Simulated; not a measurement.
# Cr2F6, PBE +U: a self-consistent calculation at fixed positions

Program: an electronic-structure code (development build), plane waves with its own PAW datasets. The cell is a known structure type with other elements put in, at an estimated volume. It was generated, and needn't be a real material.

## Input

Lengths are in Å, energies in eV and positions fractional. Keys for the starting density, mixing and convergence are left out.

```yaml
crystal:
  lattice:
    - [0.0, 3.90223457, 3.90223457]
    - [3.90223457, 0.0, 3.90223457]
    - [3.90223457, 3.90223457, 0.0]
  atoms:
    - { symbol: Cr, position: [0.0, 0.0, 0.0], spin: 3.0 }
    - { symbol: Cr, position: [0.5, 0.5, 0.5], spin: -3.0 }
    - { symbol: F, position: [0.75, 0.25, 0.25] }
    - { symbol: F, position: [0.25, 0.75, 0.75] }
    - { symbol: F, position: [0.25, 0.75, 0.25] }
    - { symbol: F, position: [0.75, 0.25, 0.75] }
    - { symbol: F, position: [0.25, 0.25, 0.75] }
    - { symbol: F, position: [0.75, 0.75, 0.25] }
kpoints:
  mp_grid: { grid: [4, 4, 4], shift: [0.0, 0.0, 0.0] }
magnetization:
  spin_polarized: true
scf:
  occupations: { method: gaussian, width: 0.0823 }
hamiltonian:
  pseudopotentials: { kind: paw }
  xc: pbe
  hubbard:
    projectors: all-electron-ortho-atomic
    sites: [{ species: Cr, l: d, u_eff: 6.73 }]
basis:
  ecutwfc: 420
```

## Result

- Free energy: -11603.4869 eV per cell, -1450.4359 eV per atom (its zero depends on the PAW datasets)
- Energy extrapolated to zero smearing: -11603.4869 eV per cell
- Valence electrons: 70
- k-points at the start of the run: 8
- Spin: collinear
- Total spin moment of the cell: about 0.0 μB

Electrons near each atom are the smooth valence density's integral over a sphere (radii in Å: Cr 1.40, F 0.96). The spheres may overlap, only waves up to 11 Å⁻¹ are summed, and the values aren't ionic charges. The spin moments are the program's own, from other spheres that don't overlap.

| Atom | Electrons | Spin moment, μB |
|---|---|---|
| Cr 1 | 13.67 | 2.48 |
| Cr 2 | 13.67 | -2.48 |
| F 3 | 6.76 | 0.00 |
| F 4 | 6.76 | 0.00 |
| F 5 | 6.76 | 0.00 |
| F 6 | 6.76 | 0.00 |
| F 7 | 6.76 | 0.00 |
| F 8 | 6.76 | 0.00 |

Long-wave Fourier components of the smooth valence density, as the integral over the cell of the density times exp(-iG·r), in electrons:

| h k l | d, Å | Re | Im |
|---|---|---|---|
| 1 1 0 | 3.902 | 32.9 | 0.00 |
| 0 1 1 | 3.902 | 32.9 | 0.00 |
| 1 0 1 | 3.902 | 32.9 | 0.00 |
| 1 -1 0 | 2.759 | 6.70 | 0.00 |
| 1 2 1 | 2.759 | 6.70 | 0.00 |
| 2 1 1 | 2.759 | 6.70 | 0.00 |
| 0 1 -1 | 2.759 | 6.70 | 0.00 |
| 1 0 -1 | 2.759 | 6.70 | 0.00 |
| 1 1 2 | 2.759 | 6.70 | 0.00 |
| 0 2 0 | 2.253 | -12.2 | 0.00 |
| 2 0 0 | 2.253 | -12.2 | 0.00 |
| 0 0 2 | 2.253 | -12.2 | 0.00 |
| 2 2 2 | 2.253 | -12.2 | 0.00 |
| 2 2 0 | 1.951 | 36.2 | 0.00 |

This state isn't known to be the ground state.
